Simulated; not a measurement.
# Tl2Be8Re2, a composed functional +U: a self-consistent calculation at fixed positions

Program: an electronic-structure code (development build), plane waves with its own PAW datasets. The cell is a known structure type with other elements put in, at an estimated volume. It was generated, and needn't be a real material.

## Input

Lengths are in Å, energies in eV and positions fractional. Keys for the starting density, mixing and convergence are left out.

```yaml
crystal:
  lattice:
    - [0.0, 5.201131, 0.0]
    - [5.201131, 0.0, 0.0]
    - [2.600566, 2.600566, -5.783353]
  atoms:
    - { symbol: Tl, position: [0.375, 0.125, 0.75] }
    - { symbol: Tl, position: [0.625, 0.875, 0.25] }
    - { symbol: Be, position: [0.7084, 0.3717, 0.5796] }
    - { symbol: Be, position: [0.8717, 0.712, 0.0796] }
    - { symbol: Be, position: [0.212, 0.0487, 0.5796] }
    - { symbol: Be, position: [0.5487, 0.2084, 0.0796] }
    - { symbol: Be, position: [0.2916, 0.6283, 0.4204] }
    - { symbol: Be, position: [0.1283, 0.288, 0.9204] }
    - { symbol: Be, position: [0.788, 0.9513, 0.4204] }
    - { symbol: Be, position: [0.4513, 0.7916, 0.9204] }
    - { symbol: Re, position: [0.875, 0.625, 0.75] }
    - { symbol: Re, position: [0.125, 0.375, 0.25] }
kpoints:
  mp_grid: { grid: [4, 4, 3], shift: [0.5, 0.5, 0.5] }
magnetization:
  spin_polarized: false
scf:
  occupations: { method: methfessel_paxton, width: 0.2927 }
  lower_state_search: "off"
hamiltonian:
  pseudopotentials: { kind: paw }
  xc: { exchange: pbe, correlation: lda }
  hubbard:
    projectors: all-electron-ortho-atomic
    sites: [{ species: Re, l: d, u_eff: 3.3 }]
basis:
  ecutwfc: 420
```

## Result

- Free energy: -45721.6287 eV per cell, -3810.1357 eV per atom (its zero depends on the PAW datasets)
- Energy extrapolated to zero smearing: -45721.6286 eV per cell
- Valence electrons: 72
- k-points at the start of the run: 24
- Spin: not polarised

Electrons near each atom are the smooth valence density's integral over a sphere (radii in Å: Tl 1.40, Be 1.31, Re 1.40). The spheres may overlap, only waves up to 11 Å⁻¹ are summed, and the values aren't ionic charges.

| Atom | Electrons |
|---|---|
| Tl 1 | 12.48 |
| Tl 2 | 12.48 |
| Be 3 | 2.82 |
| Be 4 | 2.83 |
| Be 5 | 2.82 |
| Be 6 | 2.82 |
| Be 7 | 2.82 |
| Be 8 | 2.83 |
| Be 9 | 2.82 |
| Be 10 | 2.82 |
| Re 11 | 13.79 |
| Re 12 | 13.79 |

Eigenvalues of the Hubbard occupation matrices (for one spin):

- Re 11 5d: 0.45 0.73 0.78 0.78 0.82
- Re 12 5d: 0.45 0.73 0.78 0.78 0.82

Long-wave Fourier components of the smooth valence density, as its integral over the cell times exp(-iG·r), in electrons:

| h k l | d, Å | Re | Im |
|---|---|---|---|
| 0 1 0 | 4.744 | -2.13 | 0.00 |
| 0 1 1 | 4.744 | -2.13 | 0.00 |
| 1 0 0 | 4.744 | 2.13 | 0.00 |
| 1 0 1 | 4.744 | -2.12 | 0.00 |
| 1 1 0 | 3.103 | -31.5 | 0.00 |
| 1 -1 1 | 3.103 | 31.5 | 0.00 |
| 1 -1 -1 | 3.103 | -31.5 | 0.00 |
| 1 1 2 | 3.103 | 31.5 | 0.00 |
| 0 1 -1 | 3.097 | 1.15 | 0.00 |
| 1 0 -1 | 3.097 | 1.17 | 0.00 |
| 0 1 2 | 3.097 | 1.16 | 0.00 |
| 1 0 2 | 3.097 | -1.16 | 0.00 |
| 0 0 2 | 2.892 | -26.8 | 0.00 |
| 0 2 1 | 2.601 | 23.4 | 0.00 |

This state isn't known to be the ground state.
